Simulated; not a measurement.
# Pb2Tl4Zr2Se8, a composed functional: a self-consistent calculation at fixed positions

Program: an electronic-structure code (development build), plane waves with its own PAW datasets. The cell is a slab in vacuum. It was generated, and needn't be a real material.

## Input

Lengths are in Å, energies in eV and positions fractional. Keys for the starting density, mixing and convergence are left out.

```yaml
crystal:
  lattice:
    - [8.172728, 0.0, 0.0]
    - [0.554145, -6.986707, 0.0]
    - [0.0, 0.0, 23.00813398]
  atoms:
    - { symbol: Pb, position: [0.133638, 0.073621, 0.63056543] }
    - { symbol: Pb, position: [0.896298, 0.57747, 0.62533287] }
    - { symbol: Tl, position: [0.408435, 0.906425, 0.46584893] }
    - { symbol: Tl, position: [0.902706, 0.869635, 0.46899238] }
    - { symbol: Tl, position: [0.158887, 0.369019, 0.47067555] }
    - { symbol: Tl, position: [0.664444, 0.420997, 0.4654884] }
    - { symbol: Zr, position: [0.641905, 0.075504, 0.62523924] }
    - { symbol: Zr, position: [0.396364, 0.577854, 0.62985975] }
    - { symbol: Se, position: [0.147835, 0.026221, 0.36943457] }
    - { symbol: Se, position: [0.632181, 0.751895, 0.56152685] }
    - { symbol: Se, position: [0.414379, 0.256645, 0.56364951] }
    - { symbol: Se, position: [0.942441, 0.52956, 0.3719422] }
    - { symbol: Se, position: [0.38454, 0.567902, 0.37721529] }
    - { symbol: Se, position: [0.865965, 0.216225, 0.55755893] }
    - { symbol: Se, position: [0.178965, 0.716396, 0.55828838] }
    - { symbol: Se, position: [0.698515, 0.084764, 0.37759119] }
kpoints:
  mp_grid: { grid: [3, 3, 1], shift: [0.0, 0.5, 0.0] }
magnetization:
  spin_polarized: false
scf:
  occupations: { method: fermi_dirac, width: 0.083 }
  lower_state_search: "off"
hamiltonian:
  pseudopotentials: { kind: paw }
  xc: { exchange: { slater: 0.64, rpw86: 0.36 }, correlation: pbe }
efield:
  axis: 3
  dipole_correction: true
basis:
  ecutwfc: 420
```

## Result

- Free energy: -119659.4428 eV per cell, -7478.7152 eV per atom (its zero depends on the PAW datasets)
- Energy extrapolated to zero smearing: -119659.2059 eV per cell
- Valence electrons: 232
- k-points at the start of the run: 5
- Spin: not polarised

Electrons near each atom are the smooth valence density's integral over a sphere (radii in Å: Pb 1.40, Tl 1.40, Zr 1.40, Se 1.40). The spheres may overlap, only waves up to 11 Å⁻¹ are summed, and the values aren't ionic charges.

| Atom | Electrons |
|---|---|
| Pb 1 | 11.89 |
| Pb 2 | 11.90 |
| Tl 3 | 11.16 |
| Tl 4 | 11.17 |
| Tl 5 | 11.17 |
| Tl 6 | 11.17 |
| Zr 7 | 9.92 |
| Zr 8 | 9.88 |
| Se 9 | 14.53 |
| Se 10 | 14.97 |
| Se 11 | 15.00 |
| Se 12 | 14.56 |
| Se 13 | 14.57 |
| Se 14 | 14.93 |
| Se 15 | 14.96 |
| Se 16 | 14.59 |

Long-wave Fourier components of the smooth valence density, as its integral over the cell times exp(-iG·r), in electrons:

| h k l | d, Å | Re | Im |
|---|---|---|---|
| 0 0 1 | 23.008 | -189 | 4.66 |
| 0 0 2 | 11.504 | 88.0 | -10.1 |
| 1 0 0 | 8.147 | 3.96 | -0.72 |
| 1 0 1 | 7.680 | -2.72 | -6.16 |
| 1 0 -1 | 7.680 | 0.70 | 5.14 |
| 0 0 3 | 7.669 | 13.7 | 17.1 |
| 0 1 0 | 6.987 | -1.39 | 0.18 |
| 0 1 1 | 6.685 | 0.78 | 0.00 |
| 0 1 -1 | 6.685 | 2.08 | -0.81 |
| 1 0 2 | 6.649 | -2.76 | 11.1 |
| 1 0 -2 | 6.649 | -7.67 | -5.15 |
| 0 1 2 | 5.972 | -0.56 | 0.30 |
| 0 1 -2 | 5.972 | -2.13 | 1.55 |
| 0 0 4 | 5.752 | -65.8 | -24.5 |

This state isn't known to be the ground state.
